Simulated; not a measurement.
# O3TiLa, PBEsol with spin-orbit coupling: a self-consistent calculation at fixed positions

Program: an electronic-structure code (development build), plane waves with its own PAW datasets. The cell is strained, with displaced atoms. It was generated, and needn't be a real material.

## Input

Lengths are in Å, energies in eV and positions fractional. Keys for the starting density, mixing and convergence are left out.

```yaml
crystal:
  lattice:
    - [3.857956, 0.004183, 0.050114]
    - [0.004183, 3.930901, -0.044473]
    - [0.050114, -0.044473, 3.908511]
  atoms:
    - { symbol: O, position: [0.484228, 0.505387, 0.991156] }
    - { symbol: O, position: [0.998334, 0.504558, 0.50931] }
    - { symbol: O, position: [0.508522, 0.008723, 0.497317] }
    - { symbol: Ti, position: [0.492767, 0.500789, 0.490557], spin: 1, spin_axis: [0.01282, -0.01138, 0.99985] }
    - { symbol: La, position: [0.997471, 0.000175, 0.997998] }
kpoints:
  mp_grid: { grid: [5, 5, 5], shift: [0.0, 0.5, 0.0] }
magnetization:
  noncollinear: true
  spin_orbit: true
scf:
  occupations: { method: fermi_dirac }
hamiltonian:
  pseudopotentials: { kind: paw_fr }
  xc: pbesol
basis:
  ecutwfc: 420
```

## Result

- Free energy: -10331.7265 eV per cell, -2066.3453 eV per atom (its zero depends on the PAW datasets)
- Energy extrapolated to zero smearing: -10331.6867 eV per cell
- Valence electrons: 41
- k-points at the start of the run: 125
- Spin: spinor wavefunctions, with every site's spin moment under 0.01 μB

Electrons near each atom are the smooth valence density's integral over a sphere (radii in Å: O 0.95, Ti 1.40, La 1.40). The spheres may overlap, only waves up to 11 Å⁻¹ are summed, and the values aren't ionic charges.

| Atom | Electrons |
|---|---|
| O 1 | 5.73 |
| O 2 | 5.74 |
| O 3 | 5.72 |
| Ti 4 | 12.32 |
| La 5 | 8.17 |

Long-wave Fourier components of the smooth valence density, as its integral over the cell times exp(-iG·r), in electrons:

| h k l | d, Å | Re | Im |
|---|---|---|---|
| 0 1 0 | 3.930 | -7.99 | 0.08 |
| 0 0 1 | 3.907 | -7.96 | 0.06 |
| 1 0 0 | 3.857 | -7.95 | -0.48 |
| 0 1 -1 | 2.803 | 6.18 | 0.33 |
| 1 0 1 | 2.781 | 6.09 | 0.21 |
| 1 1 0 | 2.756 | 6.00 | 1.15 |
| 1 -1 0 | 2.749 | 5.92 | 0.79 |
| 0 1 1 | 2.740 | 5.91 | 0.11 |
| 1 0 -1 | 2.710 | 5.82 | -0.85 |
| 1 -1 1 | 2.286 | 7.28 | 0.11 |
| 1 1 1 | 2.255 | 7.13 | -0.67 |
| 1 1 -1 | 2.250 | 7.10 | -0.16 |
| 1 -1 -1 | 2.213 | 6.90 | 0.61 |
| 0 2 0 | 1.965 | 14.8 | -0.74 |

This state isn't known to be the ground state.
